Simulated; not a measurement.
# DyCl2, PBE +U with spin-orbit coupling: a self-consistent calculation at fixed positions

Program: an electronic-structure code (development build), plane waves with its own PAW datasets. The cell is a known structure type with other elements put in, at an estimated volume. It was generated, and needn't be a real material.

## Input

Lengths are in Å, energies in eV and positions fractional. Keys for the starting density, mixing and convergence are left out.

```yaml
crystal:
  lattice:
    - [0.0, 3.33867653, 3.33867653]
    - [3.33867653, 0.0, 3.33867653]
    - [3.33867653, 3.33867653, 0.0]
  atoms:
    - { symbol: Dy, position: [0.0, 0.0, 0.0] }
    - { symbol: Cl, position: [0.25, 0.25, 0.25] }
    - { symbol: Cl, position: [0.75, 0.75, 0.75] }
kpoints:
  mp_grid: { grid: [5, 5, 5], shift: [0.0, 0.0, 0.0] }
magnetization:
  noncollinear: true
  spin_orbit: true
scf:
  occupations: { method: fermi_dirac, width: 0.0186 }
hamiltonian:
  pseudopotentials: { kind: paw_fr }
  xc: pbe
  hubbard:
    projectors: all-electron-ortho-atomic
    sites: [{ species: Dy, l: f, u_eff: 4.98 }]
basis:
  ecutwfc: 420
```

## Result

- Free energy: -12779.8309 eV per cell, -4259.9436 eV per atom (its zero depends on the PAW datasets)
- Energy extrapolated to zero smearing: -12779.8309 eV per cell
- Valence electrons: 34
- k-points at the start of the run: 10
- Spin: spinor wavefunctions, with every site's spin moment under 0.01 μB

Electrons near each atom are the smooth valence density's integral over a sphere (radii in Å: Dy 1.40, Cl 1.28). The spheres may overlap, only waves up to 11 Å⁻¹ are summed, and the values aren't ionic charges.

| Atom | Electrons |
|---|---|
| Dy 1 | 17.91 |
| Cl 2 | 6.30 |
| Cl 3 | 6.30 |

Eigenvalues of the Hubbard occupation matrices (spin and orbital together):

- Dy 1 4f: 0.00 0.00 0.00 0.00 0.99 0.99 0.99 0.99 1.00 1.00 1.00 1.00 1.00 1.00

Long-wave Fourier components of the smooth valence density, as the integral over the cell of the density times exp(-iG·r), in electrons:

| h k l | d, Å | Re | Im |
|---|---|---|---|
| 0 1 0 | 3.855 | 14.8 | 0.00 |
| 1 0 0 | 3.855 | 14.8 | 0.00 |
| 1 1 1 | 3.855 | 14.8 | 0.00 |
| 0 0 1 | 3.855 | 14.8 | 0.00 |
| 1 1 0 | 3.339 | 5.55 | 0.00 |
| 0 1 1 | 3.339 | 5.55 | 0.00 |
| 1 0 1 | 3.339 | 5.55 | 0.00 |
| 1 -1 0 | 2.361 | 15.1 | 0.00 |
| 0 1 -1 | 2.361 | 15.1 | 0.00 |
| 1 0 -1 | 2.361 | 15.1 | 0.00 |
| 1 2 1 | 2.361 | 15.1 | 0.00 |
| 2 1 1 | 2.361 | 15.1 | 0.00 |
| 1 1 2 | 2.361 | 15.1 | 0.00 |
| 0 2 1 | 2.013 | 8.90 | 0.00 |

A later search on this cell and these settings reached a lower state, so the state above isn't the ground state. An open f shell has many self-consistent states, and a run often ends in a higher one.
